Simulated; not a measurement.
# AgAsTe2, a composed functional: a self-consistent calculation at fixed positions

Program: an electronic-structure code (development build), plane waves with its own PAW datasets. The cell is a known structure type with other elements put in, at an estimated volume. It was generated, and needn't be a real material.

## Input

Lengths are in Å, energies in eV and positions fractional. Keys for the starting density, mixing and convergence are left out.

```yaml
crystal:
  lattice:
    - [4.08406, 0.0, 0.0]
    - [-2.04203, 3.5369, 0.0]
    - [-2.04203, 1.178963, 7.085297]
  atoms:
    - { symbol: Ag, position: [0.5, 0.5, 0.5] }
    - { symbol: As, position: [0.0, 0.0, 0.0] }
    - { symbol: Te, position: [0.26, 0.74, 0.78] }
    - { symbol: Te, position: [0.74, 0.26, 0.22] }
kpoints:
  mp_grid: { grid: [5, 5, 3], shift: [0.5, 0.5, 0.5] }
magnetization:
  spin_polarized: false
scf:
  occupations: { method: fermi_dirac, width: 0.1011 }
  lower_state_search: "off"
hamiltonian:
  pseudopotentials: { kind: paw }
  xc:
    exchange: { pbe: { weight: 1.0, kappa: 0.593, mu: 0.1715 } }
    correlation: pbe
basis:
  ecutwfc: 420
```

## Result

- Free energy: -26244.2081 eV per cell, -6561.0520 eV per atom (its zero depends on the PAW datasets)
- Energy extrapolated to zero smearing: -26244.1899 eV per cell
- Valence electrons: 66
- k-points at the start of the run: 24
- Spin: not polarised

Electrons near each atom are the smooth valence density's integral over a sphere (radii in Å: Ag 1.40, As 1.40, Te 1.40). The spheres may overlap, only waves up to 11 Å⁻¹ are summed, and the values aren't ionic charges.

| Atom | Electrons |
|---|---|
| Ag 1 | 17.89 |
| As 2 | 13.90 |
| Te 3 | 14.07 |
| Te 4 | 14.07 |

Long-wave Fourier components of the smooth valence density, as the integral over the cell of the density times exp(-iG·r), in electrons:

| h k l | d, Å | Re | Im |
|---|---|---|---|
| 0 0 1 | 7.085 | 1.56 | 0.00 |
| 0 0 2 | 3.543 | 5.18 | 0.00 |
| 0 1 0 | 3.489 | -4.31 | 0.00 |
| 1 0 0 | 3.489 | -4.31 | 0.00 |
| 1 -1 -1 | 3.489 | -4.33 | 0.00 |
| 0 1 1 | 3.356 | 3.93 | 0.00 |
| 1 0 -1 | 3.356 | 3.93 | 0.00 |
| 1 -1 0 | 3.356 | 3.92 | 0.00 |
| 0 1 -1 | 2.944 | 40.1 | 0.00 |
| 1 0 1 | 2.944 | 40.1 | 0.00 |
| 1 -1 -2 | 2.944 | 40.1 | 0.00 |
| 1 -1 1 | 2.719 | -7.66 | 0.00 |
| 0 1 2 | 2.719 | -7.65 | 0.00 |
| 1 0 -2 | 2.719 | -7.65 | 0.00 |

This state isn't known to be the ground state.
